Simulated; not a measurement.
# Lu2Se2FeN, r2SCAN with spin-orbit coupling: a self-consistent calculation at fixed positions

Program: an electronic-structure code (development build), plane waves with its own PAW datasets. The cell is a crystal's, with a point defect. It was generated, and needn't be a real material.

## Input

Lengths are in Å, energies in eV and positions fractional. Keys for the starting density, mixing and convergence are left out.

```yaml
crystal:
  lattice:
    - [0.010926, 0.050813, 4.207963]
    - [4.406823, -2.784116, 2.079519]
    - [4.562108, 3.031172, -2.056536]
  atoms:
    - { symbol: Lu, position: [0.501012, 0.706494, 0.710987] }
    - { symbol: Lu, position: [0.499835, 0.283843, 0.289416] }
    - { symbol: Se, position: [0.794813, 0.710319, 0.291088] }
    - { symbol: Se, position: [0.202362, 0.289655, 0.712759] }
    - { symbol: Fe, position: [0.005153, 0.995874, 0.003547] }
    - { symbol: "N", position: [0.087288, 0.144449, 0.332791] }
kpoints:
  mp_grid: { grid: [5, 4, 4], shift: [0.0, 0.0, 0.5] }
magnetization:
  noncollinear: true
  spin_orbit: true
scf:
  occupations: { method: fermi_dirac }
hamiltonian:
  pseudopotentials: { kind: paw_fr }
  xc: r2scan
basis:
  ecutwfc: 500
```

## Result

- Free energy: -45259.0531 eV per cell, -7543.1755 eV per atom (its zero depends on the PAW datasets)
- Energy extrapolated to zero smearing: -45258.9693 eV per cell
- Valence electrons: 103
- k-points at the start of the run: 40
- Spin: spinor wavefunctions, with every site's spin moment under 0.01 μB

Electrons near each atom are the smooth valence density's integral over a sphere (radii in Å: Lu 1.40, Se 1.40, Fe 1.40, N 1.02). The spheres may overlap, only waves up to 11 Å⁻¹ are summed, and the values aren't ionic charges.

| Atom | Electrons |
|---|---|
| Lu 1 | 22.76 |
| Lu 2 | 23.00 |
| Se 3 | 15.20 |
| Se 4 | 15.17 |
| Fe 5 | 15.37 |
| N 6 | 4.85 |

Long-wave Fourier components of the smooth valence density, as its integral over the cell times exp(-iG·r), in electrons:

| h k l | d, Å | Re | Im |
|---|---|---|---|
| 0 0 1 | 5.033 | -5.21 | -4.16 |
| 0 1 0 | 4.782 | -0.05 | -3.42 |
| 0 1 1 | 4.479 | -0.66 | -1.89 |
| 1 1 0 | 3.814 | -2.33 | -3.98 |
| 1 0 -1 | 3.802 | -2.26 | 3.28 |
| 1 0 0 | 3.457 | -14.5 | -2.27 |
| 1 1 -1 | 3.379 | -16.4 | 1.51 |
| 0 1 -1 | 2.929 | 27.5 | 4.56 |
| 1 1 1 | 2.786 | 42.8 | 1.81 |
| 1 0 -2 | 2.736 | 40.6 | -1.35 |
| 0 1 2 | 2.723 | 28.9 | 3.67 |
| 1 -1 -1 | 2.690 | 42.3 | 0.89 |
| 1 2 0 | 2.661 | 40.7 | -0.34 |
| 0 2 1 | 2.602 | 24.2 | 3.79 |

A later search on this cell and these settings reached a state 216 meV per atom lower, so the state above isn't the ground state.
